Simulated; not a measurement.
# BaRu, r2SCANh: a self-consistent calculation at fixed positions

Program: an electronic-structure code (development build), plane waves with its own PAW datasets. The cell is a known structure type with other elements put in, at an estimated volume. It was generated, and needn't be a real material.

## Input

Lengths are in Å, energies in eV and positions fractional. Keys for the starting density, mixing and convergence are left out.

```yaml
crystal:
  lattice:
    - [0.0, 2.80706694, 2.80706694]
    - [2.80706694, 0.0, 2.80706694]
    - [2.80706694, 2.80706694, 0.0]
  atoms:
    - { symbol: Ba, position: [0.0, 0.0, 0.0] }
    - { symbol: Ru, position: [0.5, 0.5, 0.5], spin: 2.0 }
kpoints:
  mp_grid: { grid: [6, 6, 6], shift: [0, 0, 0] }
magnetization:
  spin_polarized: true
scf:
  occupations: { method: fermi_dirac }
hamiltonian:
  pseudopotentials: { kind: paw }
  xc: r2scanh
basis:
  ecutwfc: 500
```

## Result

- Free energy: -11851.6505 eV per cell, -5925.8253 eV per atom (its zero depends on the PAW datasets)
- Energy extrapolated to zero smearing: -11851.6330 eV per cell
- Valence electrons: 26
- k-points at the start of the run: 16
- Spin: collinear
- Total spin moment of the cell: about 0.6 μB

Electrons near each atom are the smooth valence density's integral over a sphere (radii in Å: Ba 1.40, Ru 1.40). The spheres may overlap, only waves up to 11 Å⁻¹ are summed, and the values aren't ionic charges. The spin moments are the program's own, from other spheres that don't overlap.

| Atom | Electrons | Spin moment, μB |
|---|---|---|
| Ba 1 | 7.73 | -0.01 |
| Ru 2 | 15.38 | 0.68 |

Long-wave Fourier components of the smooth valence density, as its integral over the cell times exp(-iG·r), in electrons:

| h k l | d, Å | Re | Im |
|---|---|---|---|
| 0 0 1 | 3.241 | -6.58 | 0.00 |
| 0 1 0 | 3.241 | -6.58 | 0.00 |
| 1 0 0 | 3.241 | -6.58 | 0.00 |
| 1 1 1 | 3.241 | -6.58 | 0.00 |
| 0 1 1 | 2.807 | 12.2 | 0.00 |
| 1 0 1 | 2.807 | 12.2 | 0.00 |
| 1 1 0 | 2.807 | 12.2 | 0.00 |
| 0 1 -1 | 1.985 | 6.62 | 0.00 |
| 1 0 -1 | 1.985 | 6.62 | 0.00 |
| 1 1 2 | 1.985 | 6.62 | 0.00 |
| 1 2 1 | 1.985 | 6.62 | 0.00 |
| 1 -1 0 | 1.985 | 6.62 | 0.00 |
| 2 1 1 | 1.985 | 6.62 | 0.00 |
| 1 1 -1 | 1.693 | -4.05 | 0.00 |

This state isn't known to be the ground state.
